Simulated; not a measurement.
# W2Fe2O8, PBE +U: a self-consistent calculation at fixed positions

Program: an electronic-structure code (development build), plane waves with its own PAW datasets. The cell matches entry 9000224 of the Crystallography Open Database, at 0.971 times its volume per atom.

## Input

Lengths are in Å, energies in eV and positions fractional. Keys for the starting density, mixing and convergence are left out.

```yaml
crystal:
  lattice:
    - [4.70305042, 0.0, 0.0]
    - [0.0, 5.66346282, 0.0]
    - [-0.01460421, 0.0, 4.92085611]
  atoms:
    - { symbol: W, position: [0.0, 0.1808, 0.25], spin: 1.0 }
    - { symbol: W, position: [0.0, 0.8192, 0.75], spin: -1.0 }
    - { symbol: Fe, position: [0.5, 0.3215, 0.75], spin: 4.0 }
    - { symbol: Fe, position: [0.5, 0.6785, 0.25], spin: -4.0 }
    - { symbol: O, position: [0.2158, 0.1068, 0.5833] }
    - { symbol: O, position: [0.7842, 0.1068, 0.9167] }
    - { symbol: O, position: [0.7842, 0.8932, 0.4167] }
    - { symbol: O, position: [0.2158, 0.8932, 0.0833] }
    - { symbol: O, position: [0.2623, 0.385, 0.0912] }
    - { symbol: O, position: [0.7377, 0.385, 0.4088] }
    - { symbol: O, position: [0.7377, 0.615, 0.9088] }
    - { symbol: O, position: [0.2623, 0.615, 0.5912] }
kpoints:
  mp_grid: { grid: [4, 3, 4], shift: [0.0, 0.0, 0.5] }
magnetization:
  spin_polarized: true
scf:
  occupations: { method: fermi_dirac }
hamiltonian:
  pseudopotentials: { kind: paw }
  xc: pbe
  hubbard:
    projectors: atomic
    sites:
      - { species: Fe, l: d, u_eff: 1.64 }
      - { species: W, l: d, u_eff: 0.65 }
basis:
  ecutwfc: 420
```

## Result

- Free energy: -34268.2924 eV per cell, -2855.6910 eV per atom (its zero depends on the PAW datasets)
- Energy extrapolated to zero smearing: -34268.2783 eV per cell
- Valence electrons: 108
- k-points at the start of the run: 24 (the crystal's symmetry wasn't imposed)
- Spin: collinear
- Total spin moment of the cell: about 0.0 μB

Electrons near each atom are the smooth valence density's integral over a sphere (radii in Å: W 1.40, Fe 1.40, O 0.95). The spheres may overlap, only waves up to 11 Å⁻¹ are summed, and the values aren't ionic charges. The spin moments are the program's own, from other spheres that don't overlap.

| Atom | Electrons | Spin moment, μB |
|---|---|---|
| W 1 | 13.18 | 0.01 |
| W 2 | 13.18 | -0.01 |
| Fe 3 | 15.69 | 3.25 |
| Fe 4 | 15.69 | -3.25 |
| O 5 | 5.78 | 0.03 |
| O 6 | 5.78 | 0.02 |
| O 7 | 5.78 | -0.02 |
| O 8 | 5.79 | -0.03 |
| O 9 | 5.74 | 0.01 |
| O 10 | 5.75 | 0.01 |
| O 11 | 5.74 | -0.01 |
| O 12 | 5.74 | -0.01 |

Long-wave Fourier components of the smooth valence density, as the integral over the cell of the density times exp(-iG·r), in electrons:

| h k l | d, Å | Re | Im |
|---|---|---|---|
| 0 1 0 | 5.663 | -2.20 | 0.00 |
| 1 0 0 | 4.703 | -3.78 | 0.00 |
| 0 1 1 | 3.715 | 5.76 | 0.00 |
| 0 1 -1 | 3.715 | -5.76 | 0.00 |
| 1 1 0 | 3.618 | 22.2 | 0.05 |
| 1 -1 0 | 3.618 | 22.2 | 0.05 |
| 1 1 -1 | 2.918 | 30.4 | -0.02 |
| 1 -1 -1 | 2.918 | -30.4 | 0.02 |
| 1 1 1 | 2.912 | -31.3 | 0.03 |
| 1 -1 1 | 2.912 | 31.3 | -0.03 |
| 0 2 0 | 2.832 | -16.3 | 0.00 |
| 0 0 2 | 2.460 | -17.0 | -0.01 |
| 0 2 1 | 2.454 | -8.46 | 0.00 |
| 0 2 -1 | 2.454 | 8.46 | 0.00 |

This state isn't known to be the ground state.
